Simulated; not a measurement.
# Tl2Se4Sn, r2SCAN: a self-consistent calculation at fixed positions

Program: an electronic-structure code (development build), plane waves with its own PAW datasets. The cell is a known structure type with other elements put in, then strained and with its atoms displaced. It was generated, and needn't be a real material.

## Input

Lengths are in Å, energies in eV and positions fractional. Keys for the starting density, mixing and convergence are left out.

```yaml
crystal:
  lattice:
    - [-0.000963, 5.860972, 0.000655]
    - [5.861132, -0.000963, 4.1e-05]
    - [2.930044, 2.92935, -5.863076]
  atoms:
    - { symbol: Tl, position: [0.466465, 0.480345, 0.01536] }
    - { symbol: Tl, position: [0.222845, 0.758058, 0.507008] }
    - { symbol: Se, position: [0.828944, 0.28977, 0.80976] }
    - { symbol: Se, position: [0.674638, 0.651246, 0.216176] }
    - { symbol: Se, position: [0.315776, 0.903629, 0.812368] }
    - { symbol: Se, position: [0.088452, 0.087913, 0.213395] }
    - { symbol: Sn, position: [0.719071, 0.228667, 0.514944] }
kpoints:
  mp_grid: { grid: [4, 4, 3], shift: [0.5, 0.5, 0.0] }
magnetization:
  spin_polarized: false
scf:
  occupations: { method: fermi_dirac }
  lower_state_search: "off"
hamiltonian:
  pseudopotentials: { kind: paw }
  xc: r2scan
basis:
  ecutwfc: 500
```

## Result

- Free energy: -50869.3134 eV per cell, -7267.0448 eV per atom (its zero depends on the PAW datasets)
- Energy extrapolated to zero smearing: -50869.2548 eV per cell
- Valence electrons: 104
- k-points at the start of the run: 24
- Spin: not polarised

Electrons near each atom are the smooth valence density's integral over a sphere (radii in Å: Tl 1.40, Se 1.40, Sn 1.40). The spheres may overlap, only waves up to 11 Å⁻¹ are summed, and the values aren't ionic charges.

| Atom | Electrons |
|---|---|
| Tl 1 | 11.36 |
| Tl 2 | 11.31 |
| Se 3 | 15.02 |
| Se 4 | 14.97 |
| Se 5 | 15.03 |
| Se 6 | 15.00 |
| Sn 7 | 12.22 |

Long-wave Fourier components of the smooth valence density, as its integral over the cell times exp(-iG·r), in electrons:

| h k l | d, Å | Re | Im |
|---|---|---|---|
| 0 0 1 | 5.863 | 5.27 | -0.81 |
| 1 0 0 | 5.243 | -3.90 | 3.31 |
| 0 1 0 | 5.243 | 3.61 | -3.68 |
| 0 1 1 | 5.243 | 1.67 | 3.27 |
| 1 0 1 | 5.242 | -3.29 | -5.88 |
| 1 -1 0 | 4.145 | -7.81 | -7.32 |
| 1 1 1 | 4.144 | -8.26 | -2.72 |
| 1 -1 -1 | 3.385 | 19.7 | 45.8 |
| 1 -1 1 | 3.385 | 22.8 | -43.3 |
| 1 1 0 | 3.384 | 34.2 | -34.1 |
| 1 1 2 | 3.384 | 21.2 | 42.8 |
| 1 0 -1 | 3.252 | -9.32 | 0.87 |
| 0 1 -1 | 3.252 | -13.4 | -4.87 |
| 0 1 2 | 3.252 | -9.94 | 2.93 |

This state isn't known to be the ground state.
